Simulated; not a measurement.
# Th4Zn2, r2SCAN: a self-consistent calculation at fixed positions

Program: an electronic-structure code (development build), plane waves with its own PAW datasets. The cell is disordered. It was generated, and needn't be a real material.

## Input

Lengths are in Å, energies in eV and positions fractional. Keys for the starting density, mixing and convergence are left out.

```yaml
crystal:
  lattice:
    - [5.689827, 0.507544, -0.341231]
    - [0.485167, 6.095037, 0.283976]
    - [-0.700627, -0.090344, 4.972357]
  atoms:
    - { symbol: Th, position: [0.15281, 0.45569, 0.882315] }
    - { symbol: Th, position: [0.396962, 0.996602, 0.218176] }
    - { symbol: Th, position: [0.799729, 0.340155, 0.30907] }
    - { symbol: Th, position: [0.594476, 0.681415, 0.759107] }
    - { symbol: Zn, position: [0.005107, 0.927098, 0.791973] }
    - { symbol: Zn, position: [0.95903, 0.869738, 0.314542] }
kpoints:
  mp_grid: { grid: [3, 3, 4], shift: [0.5, 0.0, 0.0] }
magnetization:
  spin_polarized: false
scf:
  occupations: { method: fermi_dirac, width: 0.0295 }
  lower_state_search: "off"
hamiltonian:
  pseudopotentials: { kind: paw }
  xc: r2scan
basis:
  ecutwfc: 500
```

## Result

- Free energy: -59626.6533 eV per cell, -9937.7756 eV per atom (its zero depends on the PAW datasets)
- Energy extrapolated to zero smearing: -59626.6421 eV per cell
- Valence electrons: 72
- k-points at the start of the run: 19
- Spin: not polarised

Electrons near each atom are the smooth valence density's integral over a sphere (radii in Å: Th 1.40, Zn 1.40). The spheres may overlap, only waves up to 11 Å⁻¹ are summed, and the values aren't ionic charges.

| Atom | Electrons |
|---|---|
| Th 1 | 8.69 |
| Th 2 | 8.68 |
| Th 3 | 8.63 |
| Th 4 | 8.74 |
| Zn 5 | 11.46 |
| Zn 6 | 11.45 |

Long-wave Fourier components of the smooth valence density, as the integral over the cell of the density times exp(-iG·r), in electrons:

| h k l | d, Å | Re | Im |
|---|---|---|---|
| 0 1 0 | 6.030 | 9.03 | 11.1 |
| 1 0 0 | 5.525 | 14.8 | 3.15 |
| 0 0 1 | 4.915 | 3.54 | -1.33 |
| 1 1 0 | 4.473 | 6.45 | 0.87 |
| 1 0 -1 | 4.115 | -4.85 | -8.72 |
| 0 1 1 | 3.909 | -8.80 | -7.63 |
| 1 -1 0 | 3.765 | 9.39 | -6.06 |
| 0 1 -1 | 3.717 | 3.60 | 5.43 |
| 1 1 -1 | 3.541 | -4.36 | -0.88 |
| 1 0 1 | 3.347 | 3.05 | -4.83 |
| 1 -1 -1 | 3.273 | 7.93 | -7.03 |
| 1 1 1 | 3.116 | -2.98 | 1.93 |
| 0 2 0 | 3.015 | 7.51 | 17.9 |
| 1 2 0 | 2.860 | 3.16 | 11.2 |

This state isn't known to be the ground state.
